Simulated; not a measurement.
# Bi2S2O2Cu2, PBE: a self-consistent calculation at fixed positions

Program: an electronic-structure code (development build), plane waves with its own PAW datasets. The cell is a known structure type with other elements put in, then strained and with its atoms displaced. It was generated, and needn't be a real material.

## Input

Lengths are in Å, energies in eV and positions fractional. Keys for the starting density, mixing and convergence are left out.

```yaml
crystal:
  lattice:
    - [3.957227, 0.003286, 0.004199]
    - [0.003286, 3.975239, 0.015838]
    - [0.008949, 0.033757, 8.493606]
  atoms:
    - { symbol: Bi, position: [0.241068, 0.72249, 0.998537] }
    - { symbol: Bi, position: [0.741991, 0.269332, 0.009257] }
    - { symbol: S, position: [0.240484, 0.203446, 0.659979] }
    - { symbol: S, position: [0.74411, 0.744536, 0.336336] }
    - { symbol: O, position: [0.289674, 0.28102, 0.127313] }
    - { symbol: O, position: [0.696392, 0.709064, 0.869499] }
    - { symbol: Cu, position: [0.23083, 0.779043, 0.513853], spin: 1, spin_axis: [-0.20399, 0.33468, -0.91999] }
    - { symbol: Cu, position: [0.77421, 0.247629, 0.4893], spin: 1, spin_axis: [0.0589, -0.99314, 0.101] }
kpoints:
  mp_grid: { grid: [5, 5, 2], shift: [0.0, 0.0, 0.5] }
magnetization:
  noncollinear: true
  spin_orbit: false
scf:
  occupations: { method: fermi_dirac }
hamiltonian:
  pseudopotentials: { kind: paw }
  xc: pbe
basis:
  ecutwfc: 420
```

## Result

- Free energy: -40974.8426 eV per cell, -5121.8553 eV per atom (its zero depends on the PAW datasets)
- Energy extrapolated to zero smearing: -40974.7890 eV per cell
- Valence electrons: 92
- k-points at the start of the run: 25
- Spin: spinor wavefunctions, with every site's spin moment under 0.01 μB

Electrons near each atom are the smooth valence density's integral over a sphere (radii in Å: Bi 1.40, S 1.32, O 0.95, Cu 1.40). The spheres may overlap, only waves up to 11 Å⁻¹ are summed, and the values aren't ionic charges.

| Atom | Electrons |
|---|---|
| Bi 1 | 13.20 |
| Bi 2 | 13.23 |
| S 3 | 5.40 |
| S 4 | 5.31 |
| O 5 | 5.75 |
| O 6 | 5.68 |
| Cu 7 | 18.66 |
| Cu 8 | 18.54 |

Long-wave Fourier components of the smooth valence density, as its integral over the cell times exp(-iG·r), in electrons:

| h k l | d, Å | Re | Im |
|---|---|---|---|
| 0 0 1 | 8.493 | -7.12 | -0.28 |
| 0 0 2 | 4.247 | 49.0 | -1.77 |
| 0 1 0 | 3.975 | -1.02 | -0.24 |
| 1 0 0 | 3.957 | 1.66 | -0.17 |
| 0 1 1 | 3.611 | -12.0 | 1.10 |
| 1 0 1 | 3.590 | -4.19 | -0.05 |
| 0 1 -1 | 3.589 | -3.39 | -0.85 |
| 1 0 -1 | 3.584 | -7.99 | -0.03 |
| 0 1 2 | 2.914 | -8.96 | -1.97 |
| 1 0 2 | 2.898 | -11.9 | -0.80 |
| 1 0 -2 | 2.892 | 20.1 | 0.26 |
| 0 1 -2 | 2.891 | 9.83 | 0.66 |
| 0 0 3 | 2.831 | -14.5 | -0.29 |
| 1 1 0 | 2.807 | 30.5 | -3.24 |

This state isn't known to be the ground state.
